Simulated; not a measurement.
# B4Pd4Ir4, PBE: a self-consistent calculation at fixed positions

Program: an electronic-structure code (development build), plane waves with its own PAW datasets. The cell is disordered. It was generated, and needn't be a real material.

## Input

Lengths are in Å, energies in eV and positions fractional. Keys for the starting density, mixing and convergence are left out.

```yaml
crystal:
  lattice:
    - [6.228265, 0.563931, -0.632508]
    - [-0.504763, 5.278341, -0.077772]
    - [-0.089927, 0.058015, 4.609719]
  atoms:
    - { symbol: B, position: [0.173011, 0.061381, 0.307653] }
    - { symbol: B, position: [0.629978, 0.360954, 0.261402] }
    - { symbol: B, position: [0.034985, 0.258116, 0.856001] }
    - { symbol: B, position: [0.934947, 0.193097, 0.466461] }
    - { symbol: Pd, position: [0.631948, 0.149007, 0.651647] }
    - { symbol: Pd, position: [0.027548, 0.862633, 0.89473] }
    - { symbol: Pd, position: [0.190609, 0.463975, 0.392603] }
    - { symbol: Pd, position: [0.780376, 0.518803, 0.91604] }
    - { symbol: Ir, position: [0.890261, 0.785758, 0.36946] }
    - { symbol: Ir, position: [0.361709, 0.393127, 0.917241] }
    - { symbol: Ir, position: [0.49734, 0.791525, 0.187755] }
    - { symbol: Ir, position: [0.351271, 0.837814, 0.662382] }
kpoints:
  mp_grid: { grid: [3, 4, 4], shift: [0.0, 0.5, 0.5] }
magnetization:
  spin_polarized: false
scf:
  occupations: { method: fermi_dirac }
  lower_state_search: "off"
hamiltonian:
  pseudopotentials: { kind: paw }
  xc: pbe
basis:
  ecutwfc: 420
```

## Result

- Free energy: -76248.9334 eV per cell, -6354.0778 eV per atom (its zero depends on the PAW datasets)
- Energy extrapolated to zero smearing: -76248.7941 eV per cell
- Valence electrons: 152
- k-points at the start of the run: 24
- Spin: not polarised

Electrons near each atom are the smooth valence density's integral over a sphere (radii in Å: B 1.15, Pd 1.40, Ir 1.40). The spheres may overlap, only waves up to 11 Å⁻¹ are summed, and the values aren't ionic charges.

| Atom | Electrons |
|---|---|
| B 1 | 2.85 |
| B 2 | 2.76 |
| B 3 | 2.92 |
| B 4 | 2.95 |
| Pd 5 | 17.75 |
| Pd 6 | 17.91 |
| Pd 7 | 17.76 |
| Pd 8 | 17.82 |
| Ir 9 | 16.27 |
| Ir 10 | 16.28 |
| Ir 11 | 16.19 |
| Ir 12 | 16.45 |

Long-wave Fourier components of the smooth valence density, as its integral over the cell times exp(-iG·r), in electrons:

| h k l | d, Å | Re | Im |
|---|---|---|---|
| 1 0 0 | 6.241 | -3.75 | -4.11 |
| 0 1 0 | 5.303 | -6.72 | 21.2 |
| 0 0 1 | 4.578 | 3.21 | 12.4 |
| 1 -1 0 | 4.048 | -2.06 | -5.07 |
| 1 1 0 | 4.034 | 0.69 | 15.8 |
| 1 0 -1 | 3.920 | 2.30 | 10.4 |
| 1 0 1 | 3.499 | -3.08 | 0.01 |
| 0 1 -1 | 3.467 | -23.9 | -4.68 |
| 0 1 1 | 3.464 | 0.90 | 11.9 |
| 1 -1 -1 | 3.155 | -0.90 | -4.67 |
| 1 1 -1 | 3.150 | 9.34 | -31.0 |
| 2 0 0 | 3.120 | -0.77 | 8.70 |
| 1 -1 1 | 2.924 | 38.2 | -29.2 |
| 1 1 1 | 2.917 | 4.94 | 2.95 |

This state isn't known to be the ground state.
